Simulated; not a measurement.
# Cu2Cr2O4, r2SCAN: a self-consistent calculation at fixed positions

Program: an electronic-structure code (development build), plane waves with its own PAW datasets. The cell is a known structure type with other elements put in, at an estimated volume. It was generated, and needn't be a real material.

## Input

Lengths are in Å, energies in eV and positions fractional. Keys for the starting density, mixing and convergence are left out.

```yaml
crystal:
  lattice:
    - [1.38833355, -5.63104774, 0.0]
    - [0.69416677, -1.32218523, -2.48576066]
    - [5.36278058, 2.81552387, 0.0]
  atoms:
    - { symbol: Cu, position: [0.0, 0.0, 0.0] }
    - { symbol: Cu, position: [0.5, 0.0, 0.0] }
    - { symbol: Cr, position: [0.0, 0.5, 0.5] }
    - { symbol: Cr, position: [0.5, 0.5, 0.5] }
    - { symbol: O, position: [0.111, 0.889, 0.333] }
    - { symbol: O, position: [0.611, 0.889, 0.333] }
    - { symbol: O, position: [0.389, 0.111, 0.667] }
    - { symbol: O, position: [0.889, 0.111, 0.667] }
kpoints:
  mp_grid: { grid: [4, 7, 3], shift: [0.5, 0.0, 0.5] }
magnetization:
  spin_polarized: true
scf:
  occupations: { method: fermi_dirac, width: 0.1053 }
hamiltonian:
  pseudopotentials: { kind: paw }
  xc: r2scan
basis:
  ecutwfc: 500
```

## Result

- Free energy: -22305.4881 eV per cell, -2788.1860 eV per atom (its zero depends on the PAW datasets)
- Energy extrapolated to zero smearing: -22305.4880 eV per cell
- Valence electrons: 90
- k-points at the start of the run: 42 (the crystal's symmetry wasn't imposed)
- Spin: collinear
- Total spin moment of the cell: about 0.0 μB

Electrons near each atom are the smooth valence density's integral over a sphere (radii in Å: Cu 1.40, Cr 1.40, O 0.95). The spheres may overlap, only waves up to 11 Å⁻¹ are summed, and the values aren't ionic charges. The spin moments are the program's own, from other spheres that don't overlap.

| Atom | Electrons | Spin moment, μB |
|---|---|---|
| Cu 1 | 18.60 | 0.02 |
| Cu 2 | 18.60 | -0.02 |
| Cr 3 | 14.57 | -2.32 |
| Cr 4 | 14.57 | 2.32 |
| O 5 | 5.85 | -0.01 |
| O 6 | 5.85 | 0.01 |
| O 7 | 5.85 | 0.01 |
| O 8 | 5.85 | -0.01 |

Long-wave Fourier components of the smooth valence density, as its integral over the cell times exp(-iG·r), in electrons:

| h k l | d, Å | Re | Im |
|---|---|---|---|
| 0 0 1 | 5.821 | -0.66 | 0.00 |
| 0 0 2 | 2.910 | 38.2 | 0.00 |
| 0 1 0 | 2.486 | 22.1 | 0.00 |
| 2 0 -1 | 2.486 | 22.0 | 0.00 |
| 2 1 0 | 2.486 | 22.1 | 0.00 |
| 0 1 1 | 2.413 | 44.5 | 0.00 |
| 2 0 0 | 2.413 | 44.5 | 0.00 |
| 2 1 -1 | 2.413 | 44.5 | 0.00 |
| 0 1 -1 | 2.177 | 26.1 | 0.00 |
| 2 0 -2 | 2.177 | 26.1 | 0.00 |
| 2 1 1 | 2.177 | 26.1 | 0.00 |
| 0 1 2 | 2.039 | -2.10 | 0.00 |
| 2 0 1 | 2.039 | -2.10 | 0.00 |
| 2 1 -2 | 2.039 | -2.10 | 0.00 |

This state isn't known to be the ground state.
